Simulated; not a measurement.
# Cl6Y2, PBE: a self-consistent calculation at fixed positions

Program: an electronic-structure code (development build), plane waves with its own PAW datasets. The cell is a slab in vacuum. It was generated, and needn't be a real material.

## Input

Lengths are in Å, energies in eV and positions fractional. Keys for the starting density, mixing and convergence are left out.

```yaml
crystal:
  lattice:
    - [7.024491, 0.0, 0.0]
    - [1.531113, 6.468485, 0.0]
    - [0.0, 0.0, 21.14976155]
  atoms:
    - { symbol: Cl, position: [0.336246, 0.939263, 0.53820147] }
    - { symbol: Cl, position: [0.149974, 0.331973, 0.42147908] }
    - { symbol: "Y", position: [0.950167, 0.173844, 0.53453379] }
    - { symbol: "Y", position: [0.525345, 0.069211, 0.44607428] }
    - { symbol: Cl, position: [0.041409, 0.502512, 0.61926356] }
    - { symbol: Cl, position: [0.836236, 0.87204, 0.47237111] }
    - { symbol: Cl, position: [0.414695, 0.791952, 0.38073644] }
    - { symbol: Cl, position: [0.600816, 0.407211, 0.49802631] }
kpoints:
  mp_grid: { grid: [3, 3, 1], shift: [0.5, 0.0, 0.0] }
magnetization:
  spin_polarized: false
scf:
  occupations: { method: fermi_dirac }
hamiltonian:
  pseudopotentials: { kind: paw }
  xc: pbe
basis:
  ecutwfc: 420
```

## Result

- Free energy: -14189.0350 eV per cell, -1773.6294 eV per atom (its zero depends on the PAW datasets)
- Energy extrapolated to zero smearing: -14189.0350 eV per cell
- Valence electrons: 64
- k-points at the start of the run: 5
- Spin: not polarised

Electrons near each atom are the smooth valence density's integral over a sphere (radii in Å: Cl 1.28, Y 1.40). The spheres may overlap, only waves up to 11 Å⁻¹ are summed, and the values aren't ionic charges.

| Atom | Electrons |
|---|---|
| Cl 1 | 6.22 |
| Cl 2 | 6.15 |
| Y 3 | 8.56 |
| Y 4 | 8.91 |
| Cl 5 | 6.11 |
| Cl 6 | 6.31 |
| Cl 7 | 6.19 |
| Cl 8 | 6.21 |

Long-wave Fourier components of the smooth valence density, as its integral over the cell times exp(-iG·r), in electrons:

| h k l | d, Å | Re | Im |
|---|---|---|---|
| 0 0 1 | 21.150 | -57.2 | -4.17 |
| 0 0 2 | 10.575 | 40.1 | 7.03 |
| 0 0 3 | 7.050 | -20.9 | -7.78 |
| 1 0 0 | 6.836 | -1.07 | -2.37 |
| 1 0 1 | 6.504 | -0.02 | 9.83 |
| 1 0 -1 | 6.504 | 2.70 | -8.84 |
| 0 1 0 | 6.468 | 8.85 | -7.24 |
| 0 1 1 | 6.186 | -7.48 | 2.83 |
| 0 1 -1 | 6.186 | -11.7 | 12.9 |
| 1 0 2 | 5.741 | -0.35 | -9.92 |
| 1 0 -2 | 5.741 | -3.58 | 18.0 |
| 0 1 2 | 5.518 | 8.41 | -2.01 |
| 0 1 -2 | 5.518 | 13.6 | -16.1 |
| 1 1 0 | 5.354 | -7.72 | -6.42 |

This state isn't known to be the ground state.
